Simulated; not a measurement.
# Pd2InSc, r2SCAN: a self-consistent calculation at fixed positions

Program: an electronic-structure code (development build), plane waves with its own PAW datasets. The cell is a known structure type with other elements put in, then strained and with its atoms displaced. It was generated, and needn't be a real material.

## Input

Lengths are in Å, energies in eV and positions fractional. Keys for the starting density, mixing and convergence are left out.

```yaml
crystal:
  lattice:
    - [0.045264, 3.213085, 3.268144]
    - [3.335526, 0.044338, 3.26907]
    - [3.331943, 3.210427, 0.047922]
  atoms:
    - { symbol: Pd, position: [0.262286, 0.273633, 0.225281] }
    - { symbol: Pd, position: [0.755869, 0.75781, 0.753477] }
    - { symbol: In, position: [0.98391, 0.005441, 0.992682] }
    - { symbol: Sc, position: [0.487448, 0.509823, 0.483173] }
kpoints:
  mp_grid: { grid: [5, 5, 5], shift: [0.5, 0.5, 0.0] }
magnetization:
  spin_polarized: false
scf:
  occupations: { method: fermi_dirac }
  lower_state_search: "off"
hamiltonian:
  pseudopotentials: { kind: paw }
  xc: r2scan
basis:
  ecutwfc: 500
```

## Result

- Free energy: -21727.3644 eV per cell, -5431.8411 eV per atom (its zero depends on the PAW datasets)
- Energy extrapolated to zero smearing: -21727.3293 eV per cell
- Valence electrons: 60
- k-points at the start of the run: 63
- Spin: not polarised

Electrons near each atom are the smooth valence density's integral over a sphere (radii in Å: Pd 1.40, In 1.40, Sc 1.40). The spheres may overlap, only waves up to 11 Å⁻¹ are summed, and the values aren't ionic charges.

| Atom | Electrons |
|---|---|
| Pd 1 | 17.43 |
| Pd 2 | 17.43 |
| In 3 | 11.65 |
| Sc 4 | 9.59 |

Long-wave Fourier components of the smooth valence density, as its integral over the cell times exp(-iG·r), in electrons:

| h k l | d, Å | Re | Im |
|---|---|---|---|
| 1 1 1 | 3.803 | 1.05 | 0.14 |
| 1 0 0 | 3.734 | 0.98 | 0.34 |
| 0 1 0 | 3.733 | 0.21 | 0.28 |
| 0 0 1 | 3.729 | 3.97 | -0.21 |
| 0 1 1 | 3.311 | -10.1 | 1.21 |
| 1 1 0 | 3.244 | -9.68 | 4.52 |
| 1 0 1 | 3.189 | -10.1 | 2.16 |
| 1 2 1 | 2.334 | 28.5 | -2.65 |
| 1 1 2 | 2.312 | 28.2 | 1.60 |
| 1 0 -1 | 2.300 | 28.1 | -2.01 |
| 2 1 1 | 2.291 | 27.8 | -0.44 |
| 1 -1 0 | 2.282 | 28.0 | 2.17 |
| 0 1 -1 | 2.258 | 27.3 | -4.08 |
| 1 2 2 | 2.004 | 1.57 | -0.18 |

This state isn't known to be the ground state.
